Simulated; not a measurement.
# La2Si4Co4, a composed functional: a self-consistent calculation at fixed positions

Program: an electronic-structure code (development build), plane waves with its own PAW datasets. The cell is strained, with displaced atoms. It was generated, and needn't be a real material.

## Input

Lengths are in Å, energies in eV and positions fractional. Keys for the starting density, mixing and convergence are left out.

```yaml
crystal:
  lattice:
    - [0.06547, 7.967959, 0.044705]
    - [4.035907, 0.032735, -0.002904]
    - [2.037963, 1.980319, -5.041983]
  atoms:
    - { symbol: La, position: [0.988732, 0.980724, 0.004589] }
    - { symbol: La, position: [0.501481, 0.981167, 0.020271] }
    - { symbol: Si, position: [0.20484, 0.372666, 0.243881] }
    - { symbol: Si, position: [0.690451, 0.373794, 0.244293] }
    - { symbol: Si, position: [0.319237, 0.647779, 0.752473] }
    - { symbol: Si, position: [0.788956, 0.610293, 0.761727] }
    - { symbol: Co, position: [0.368259, 0.211313, 0.508186] }
    - { symbol: Co, position: [0.866001, 0.232372, 0.51347] }
    - { symbol: Co, position: [0.140632, 0.732256, 0.500383] }
    - { symbol: Co, position: [0.6491, 0.751663, 0.476769] }
kpoints:
  mp_grid: { grid: [3, 5, 4], shift: [0.0, 0.0, 0.5] }
magnetization:
  spin_polarized: false
scf:
  occupations: { method: gaussian, width: 0.0854 }
  lower_state_search: "off"
hamiltonian:
  pseudopotentials: { kind: paw }
  xc:
    exchange: { pbe: { weight: 1.0, kappa: 0.996, mu: 0.2214 } }
    correlation: pbesol
basis:
  ecutwfc: 420
```

## Result

- Free energy: -35631.1778 eV per cell, -3563.1178 eV per atom (its zero depends on the PAW datasets)
- Energy extrapolated to zero smearing: -35631.1632 eV per cell
- Valence electrons: 106
- k-points at the start of the run: 30
- Spin: not polarised

Electrons near each atom are the smooth valence density's integral over a sphere (radii in Å: La 1.40, Si 1.40, Co 1.39). The spheres may overlap, only waves up to 11 Å⁻¹ are summed, and the values aren't ionic charges.

| Atom | Electrons |
|---|---|
| La 1 | 8.31 |
| La 2 | 8.36 |
| Si 3 | 3.67 |
| Si 4 | 3.77 |
| Si 5 | 3.73 |
| Si 6 | 3.76 |
| Co 7 | 16.94 |
| Co 8 | 16.77 |
| Co 9 | 16.75 |
| Co 10 | 16.96 |

Long-wave Fourier components of the smooth valence density, as its integral over the cell times exp(-iG·r), in electrons:

| h k l | d, Å | Re | Im |
|---|---|---|---|
| 1 0 0 | 7.440 | -0.40 | 1.53 |
| 1 0 1 | 5.115 | 0.70 | 2.43 |
| 0 0 1 | 5.051 | -45.3 | -1.28 |
| 0 1 1 | 3.750 | 6.17 | 0.50 |
| 0 1 0 | 3.746 | 9.64 | 1.78 |
| 2 0 0 | 3.720 | -4.19 | 1.48 |
| 2 0 1 | 3.692 | 12.2 | -0.52 |
| 1 0 -1 | 3.620 | -1.63 | -1.79 |
| 1 1 1 | 3.565 | 2.12 | 2.54 |
| 1 -1 0 | 3.518 | -2.02 | -0.18 |
| 1 1 0 | 3.196 | -2.12 | 0.36 |
| 1 -1 -1 | 3.167 | 1.28 | 2.47 |
| 2 1 1 | 2.858 | -37.6 | -1.31 |
| 2 -1 0 | 2.812 | -37.0 | 8.76 |

This state isn't known to be the ground state.
